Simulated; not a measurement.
# Br2As6Cs2Sb2, PBE: a self-consistent calculation at fixed positions

Program: an electronic-structure code (development build), plane waves with its own PAW datasets. The cell is a known structure type with other elements put in, at an estimated volume. It was generated, and needn't be a real material.

## Input

Lengths are in Å, energies in eV and positions fractional. Keys for the starting density, mixing and convergence are left out.

```yaml
crystal:
  lattice:
    - [8.417905, 0.0, 0.0]
    - [-1.147049, 4.712522, 0.0]
    - [-3.31503, -2.628273, 8.741209]
  atoms:
    - { symbol: Br, position: [0.7687, 0.4343, 0.0704] }
    - { symbol: Br, position: [0.2313, 0.5657, 0.9296] }
    - { symbol: As, position: [0.435, 0.403, 0.32] }
    - { symbol: As, position: [0.565, 0.597, 0.68] }
    - { symbol: Cs, position: [0.6864, 0.0097, 0.3447] }
    - { symbol: Cs, position: [0.3136, 0.9903, 0.6553] }
    - { symbol: Sb, position: [0.1626, 0.3091, 0.2099] }
    - { symbol: Sb, position: [0.8374, 0.6909, 0.7901] }
    - { symbol: As, position: [0.125, 0.306, 0.415] }
    - { symbol: As, position: [0.875, 0.694, 0.585] }
    - { symbol: As, position: [0.236, 0.764, 0.301] }
    - { symbol: As, position: [0.764, 0.236, 0.699] }
kpoints:
  mp_grid: { grid: [3, 4, 2], shift: [0.0, 0.5, 0.0] }
magnetization:
  spin_polarized: false
scf:
  occupations: { method: fermi_dirac }
  lower_state_search: "off"
hamiltonian:
  pseudopotentials: { kind: paw }
  xc: pbe
basis:
  ecutwfc: 420
```

## Result

- Free energy: -58997.0817 eV per cell, -4916.4235 eV per atom (its zero depends on the PAW datasets)
- Energy extrapolated to zero smearing: -58996.9866 eV per cell
- Valence electrons: 152
- k-points at the start of the run: 12
- Spin: not polarised

Electrons near each atom are the smooth valence density's integral over a sphere (radii in Å: Br 1.40, As 1.40, Cs 1.40, Sb 1.40). The spheres may overlap, only waves up to 11 Å⁻¹ are summed, and the values aren't ionic charges.

| Atom | Electrons |
|---|---|
| Br 1 | 6.01 |
| Br 2 | 6.01 |
| As 3 | 14.46 |
| As 4 | 14.46 |
| Cs 5 | 6.77 |
| Cs 6 | 6.77 |
| Sb 7 | 14.35 |
| Sb 8 | 14.35 |
| As 9 | 14.36 |
| As 10 | 14.36 |
| As 11 | 14.46 |
| As 12 | 14.46 |

Long-wave Fourier components of the smooth valence density, as its integral over the cell times exp(-iG·r), in electrons:

| h k l | d, Å | Re | Im |
|---|---|---|---|
| 0 0 1 | 8.741 | -35.5 | 0.00 |
| 1 0 0 | 7.488 | 6.39 | 0.00 |
| 1 0 -1 | 7.327 | 53.1 | 0.00 |
| 1 0 1 | 4.810 | -47.8 | 0.00 |
| 1 0 -2 | 4.683 | -13.8 | 0.00 |
| 0 1 -1 | 4.584 | 23.5 | 0.00 |
| 1 -1 0 | 4.574 | 14.5 | 0.00 |
| 0 1 0 | 4.513 | -33.1 | 0.00 |
| 0 0 2 | 4.371 | -40.6 | 0.00 |
| 1 -1 1 | 4.131 | 14.1 | 0.00 |
| 2 0 -1 | 4.088 | 18.0 | 0.00 |
| 1 -1 -1 | 3.978 | -32.3 | 0.00 |
| 2 0 0 | 3.744 | -30.3 | 0.00 |
| 0 1 -2 | 3.720 | 1.39 | 0.00 |

This state isn't known to be the ground state.
